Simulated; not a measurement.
# MgCNi3, ωPBEh: a self-consistent calculation at fixed positions

Program: an electronic-structure code (development build), plane waves with its own PAW datasets. The cell is strained, with displaced atoms. It was generated, and needn't be a real material.

## Input

Lengths are in Å, energies in eV and positions fractional. Keys for the starting density, mixing and convergence are left out.

```yaml
crystal:
  lattice:
    - [3.85698, -0.000447, 0.004621]
    - [-0.000447, 3.873014, -0.002305]
    - [0.004621, -0.002305, 3.870933]
  atoms:
    - { symbol: Mg, position: [0.005993, 0.99943, 0.992827] }
    - { symbol: C, position: [0.503216, 0.499927, 0.500333] }
    - { symbol: Ni, position: [0.00673, 0.505893, 0.506729] }
    - { symbol: Ni, position: [0.504535, 0.99616, 0.49575] }
    - { symbol: Ni, position: [0.502496, 0.491443, 0.993467] }
kpoints:
  mp_grid: { grid: [3, 3, 3], shift: [0, 0, 0] }
magnetization:
  spin_polarized: false
scf:
  occupations: { method: fermi_dirac }
hamiltonian:
  pseudopotentials: { kind: paw }
  xc: wpbeh
basis:
  ecutwfc: 420
```

## Result

The hybrid ran on the mesh above. Its free energy and density were then corrected to a 5×5×5 mesh, by adding the change that a PBE run showed between the two meshes.

- Free energy: -19690.5084 eV per cell, -3938.1017 eV per atom (its zero depends on the PAW datasets)
- Valence electrons: 68
- k-points at the start of the run: 14
- Spin: not polarised

Electrons near each atom are the smooth valence density's integral over a sphere (radii in Å: Mg 1.40, C 1.06, Ni 1.38). The spheres may overlap, only waves up to 11 Å⁻¹ are summed, and the values aren't ionic charges.

| Atom | Electrons |
|---|---|
| Mg 1 | 9.11 |
| C 2 | 3.98 |
| Ni 3 | 18.14 |
| Ni 4 | 18.12 |
| Ni 5 | 18.12 |

Long-wave Fourier components of the smooth valence density, as its integral over the cell times exp(-iG·r), in electrons:

| h k l | d, Å | Re | Im |
|---|---|---|---|
| 0 1 0 | 3.873 | -10.1 | 0.14 |
| 0 0 1 | 3.871 | -10.1 | 1.23 |
| 1 0 0 | 3.857 | -10.1 | -0.21 |
| 0 1 -1 | 2.740 | -4.22 | -0.34 |
| 0 1 1 | 2.736 | -4.19 | -2.61 |
| 1 0 1 | 2.736 | -4.17 | 0.76 |
| 1 -1 0 | 2.733 | -4.23 | -0.47 |
| 1 1 0 | 2.733 | -4.19 | 1.32 |
| 1 0 -1 | 2.729 | -4.24 | -0.58 |
| 1 -1 1 | 2.235 | 39.0 | -1.11 |
| 1 1 1 | 2.233 | 38.9 | -0.12 |
| 1 1 -1 | 2.232 | 38.9 | -1.27 |
| 1 -1 -1 | 2.230 | 38.8 | -2.25 |
| 0 2 0 | 1.937 | 37.3 | 0.88 |

This state isn't known to be the ground state.
